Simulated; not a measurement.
# BFH2, PBE: a self-consistent calculation at fixed positions

Program: an electronic-structure code (development build), plane waves with its own PAW datasets. The system is an isolated atom, molecule or cluster in a periodic box.

## Input

Lengths are in Å, energies in eV and positions fractional. Keys for the starting density, mixing and convergence are left out.

```yaml
crystal:
  lattice:
    - [11.168287, 0.0, 0.0]
    - [0.0, 10.189699, 0.0]
    - [0.0, 0.0, 11.533666]
  atoms:
    - { symbol: B, position: [0.500687818, 0.501952595, 0.501348557] }
    - { symbol: F, position: [0.580054678, 0.460275595, 0.406641719] }
    - { symbol: H, position: [0.419945322, 0.539724405, 0.470295656] }
    - { symbol: H, position: [0.51823364, 0.498059124, 0.593358281] }
kpoints:
  mp_grid: { grid: [1, 1, 1], shift: [0.0, 0.0, 0.0] }
magnetization:
  spin_polarized: false
scf:
  occupations: { method: gaussian, width: 0.118 }
  lower_state_search: "off"
hamiltonian:
  pseudopotentials: { kind: paw }
  xc: pbe
basis:
  ecutwfc: 420
```

## Result

- Free energy: -995.4089 eV per cell, -248.8522 eV per atom (its zero depends on the PAW datasets)
- Energy extrapolated to zero smearing: -995.4089 eV per cell
- Valence electrons: 12
- k-points at the start of the run: 1
- Spin: not polarised

Electrons near each atom are the smooth valence density's integral over a sphere (radii in Å: B 1.15, F 0.96, H 0.66). The spheres may overlap, only waves up to 11 Å⁻¹ are summed, and the values aren't ionic charges.

| Atom | Electrons |
|---|---|
| B 1 | 3.75 |
| F 2 | 6.71 |
| H 3 | 0.94 |
| H 4 | 0.89 |

Long-wave Fourier components of the smooth valence density, as its integral over the cell times exp(-iG·r), in electrons:

| h k l | d, Å | Re | Im |
|---|---|---|---|
| 0 0 1 | 11.534 | -10.3 | -3.53 |
| 1 0 0 | 11.168 | -10.6 | 3.04 |
| 0 1 0 | 10.190 | -11.3 | -1.47 |
| 1 0 1 | 8.023 | 10.8 | 0.55 |
| 1 0 -1 | 8.023 | 7.40 | -5.37 |
| 0 1 1 | 7.636 | 8.80 | 4.47 |
| 0 1 -1 | 7.636 | 10.6 | -2.16 |
| 1 1 0 | 7.527 | 11.0 | -1.62 |
| 1 -1 0 | 7.527 | 9.06 | -4.13 |
| 1 1 1 | 6.304 | -10.2 | -1.95 |
| 1 1 -1 | 6.304 | -8.58 | 4.53 |
| 1 -1 1 | 6.304 | -10.2 | 0.95 |
| 1 -1 -1 | 6.304 | -5.41 | 5.58 |
| 0 0 2 | 5.767 | 5.94 | 5.57 |

This state isn't known to be the ground state.
